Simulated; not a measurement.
# Cl6Al2, PBE: a self-consistent calculation at fixed positions

Program: an electronic-structure code (development build), plane waves with its own PAW datasets. The cell is strained, with displaced atoms. It was generated, and needn't be a real material.

## Input

Lengths are in Å, energies in eV and positions fractional. Keys for the starting density, mixing and convergence are left out.

```yaml
crystal:
  lattice:
    - [5.390778, 3.139692, 0.004267]
    - [-1.766631, 3.087219, -0.008801]
    - [0.016001, -0.015649, 8.717042]
  atoms:
    - { symbol: Cl, position: [0.955467, 0.979027, 0.997766] }
    - { symbol: Cl, position: [0.466116, 0.503342, 0.997814] }
    - { symbol: Cl, position: [0.194058, 0.463744, 0.316892] }
    - { symbol: Cl, position: [0.687624, 0.956303, 0.301915] }
    - { symbol: Cl, position: [0.309182, 0.97217, 0.646576] }
    - { symbol: Cl, position: [0.788143, 0.421803, 0.667193] }
    - { symbol: Al, position: [0.93109, 0.934173, 0.501017] }
    - { symbol: Al, position: [0.532794, 0.471708, 0.511109] }
kpoints:
  mp_grid: { grid: [3, 5, 2], shift: [0.0, 0.5, 0.0] }
magnetization:
  spin_polarized: false
scf:
  occupations: { method: fermi_dirac }
  lower_state_search: "off"
hamiltonian:
  pseudopotentials: { kind: paw }
  xc: pbe
basis:
  ecutwfc: 420
```

## Result

- Free energy: -7554.8352 eV per cell, -944.3544 eV per atom (its zero depends on the PAW datasets)
- Energy extrapolated to zero smearing: -7554.7068 eV per cell
- Valence electrons: 48
- k-points at the start of the run: 16
- Spin: not polarised

Electrons near each atom are the smooth valence density's integral over a sphere (radii in Å: Cl 1.28, Al 1.40). The spheres may overlap, only waves up to 11 Å⁻¹ are summed, and the values aren't ionic charges.

| Atom | Electrons |
|---|---|
| Cl 1 | 5.98 |
| Cl 2 | 5.98 |
| Cl 3 | 6.07 |
| Cl 4 | 6.12 |
| Cl 5 | 6.16 |
| Cl 6 | 6.29 |
| Al 7 | 1.95 |
| Al 8 | 2.05 |

Long-wave Fourier components of the smooth valence density, as the integral over the cell of the density times exp(-iG·r), in electrons:

| h k l | d, Å | Re | Im |
|---|---|---|---|
| 0 0 1 | 8.717 | -3.13 | -1.00 |
| 1 0 0 | 6.238 | -1.17 | 1.50 |
| 1 0 1 | 5.076 | -0.08 | 0.01 |
| 1 0 -1 | 5.070 | 0.96 | 0.79 |
| 0 0 2 | 4.359 | 1.74 | -2.03 |
| 1 0 2 | 3.575 | 0.54 | 0.26 |
| 1 0 -2 | 3.571 | -0.24 | -1.45 |
| 0 1 0 | 3.557 | 0.36 | -0.20 |
| 0 1 -1 | 3.299 | -1.54 | 0.94 |
| 0 1 1 | 3.288 | 0.90 | 0.99 |
| 2 0 0 | 3.119 | -4.17 | 2.86 |
| 1 1 0 | 3.100 | 3.66 | 1.30 |
| 1 -1 0 | 3.080 | 2.84 | 2.55 |
| 2 0 1 | 2.938 | 2.97 | 2.74 |

This state isn't known to be the ground state.
